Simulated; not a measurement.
# Se2Pb2O6, r2SCAN: a self-consistent calculation at fixed positions

Program: an electronic-structure code (development build), plane waves with its own PAW datasets. The cell is a known structure type with other elements put in, then strained and with its atoms displaced. It was generated, and needn't be a real material.

## Input

Lengths are in Å, energies in eV and positions fractional. Keys for the starting density, mixing and convergence are left out.

```yaml
crystal:
  lattice:
    - [4.098791, -0.026963, -0.021151]
    - [-0.044497, 6.800276, 0.133967]
    - [-0.751807, 0.131386, 6.57921]
  atoms:
    - { symbol: Se, position: [0.569256, 0.246534, 0.325292] }
    - { symbol: Se, position: [0.439984, 0.756326, 0.672409] }
    - { symbol: Pb, position: [0.990788, 0.998619, 0.000328] }
    - { symbol: Pb, position: [0.004731, 0.50032, 0.997746] }
    - { symbol: O, position: [0.304107, 0.041485, 0.289618] }
    - { symbol: O, position: [0.708626, 0.540261, 0.712909] }
    - { symbol: O, position: [0.705999, 0.957712, 0.713435] }
    - { symbol: O, position: [0.288925, 0.459025, 0.287902] }
    - { symbol: O, position: [0.708507, 0.248093, 0.062659] }
    - { symbol: O, position: [0.295875, 0.752343, 0.942319] }
kpoints:
  mp_grid: { grid: [5, 3, 3], shift: [0.0, 0.0, 0.5] }
magnetization:
  spin_polarized: false
scf:
  occupations: { method: cold, width: 0.0729 }
  lower_state_search: "off"
hamiltonian:
  pseudopotentials: { kind: paw }
  xc: r2scan
basis:
  ecutwfc: 500
```

## Result

- Free energy: -38197.6522 eV per cell, -3819.7652 eV per atom (its zero depends on the PAW datasets)
- Energy extrapolated to zero smearing: -38197.6519 eV per cell
- Valence electrons: 96
- k-points at the start of the run: 23
- Spin: not polarised

Electrons near each atom are the smooth valence density's integral over a sphere (radii in Å: Se 1.40, Pb 1.40, O 0.95). The spheres may overlap, only waves up to 11 Å⁻¹ are summed, and the values aren't ionic charges.

| Atom | Electrons |
|---|---|
| Se 1 | 15.69 |
| Se 2 | 15.66 |
| Pb 3 | 12.18 |
| Pb 4 | 12.24 |
| O 5 | 5.71 |
| O 6 | 5.66 |
| O 7 | 5.74 |
| O 8 | 5.66 |
| O 9 | 5.76 |
| O 10 | 5.73 |

Long-wave Fourier components of the smooth valence density, as the integral over the cell of the density times exp(-iG·r), in electrons:

| h k l | d, Å | Re | Im |
|---|---|---|---|
| 0 1 0 | 6.796 | 0.98 | 0.12 |
| 0 0 1 | 6.572 | 15.6 | -0.10 |
| 0 1 1 | 4.819 | -33.0 | 0.07 |
| 0 1 -1 | 4.635 | 32.1 | 0.03 |
| 1 0 0 | 4.070 | -12.2 | 1.02 |
| 1 0 -1 | 3.659 | 33.3 | -0.06 |
| 1 -1 0 | 3.505 | -15.0 | 1.04 |
| 1 1 0 | 3.478 | 12.6 | 0.53 |
| 0 2 0 | 3.398 | 1.07 | 0.68 |
| 1 0 1 | 3.290 | 18.1 | 0.21 |
| 0 0 2 | 3.286 | -6.20 | 0.00 |
| 1 -1 -1 | 3.262 | 14.8 | -0.15 |
| 1 1 -1 | 3.183 | -14.7 | 1.64 |
| 0 2 1 | 3.067 | 11.6 | 0.32 |

This state isn't known to be the ground state.
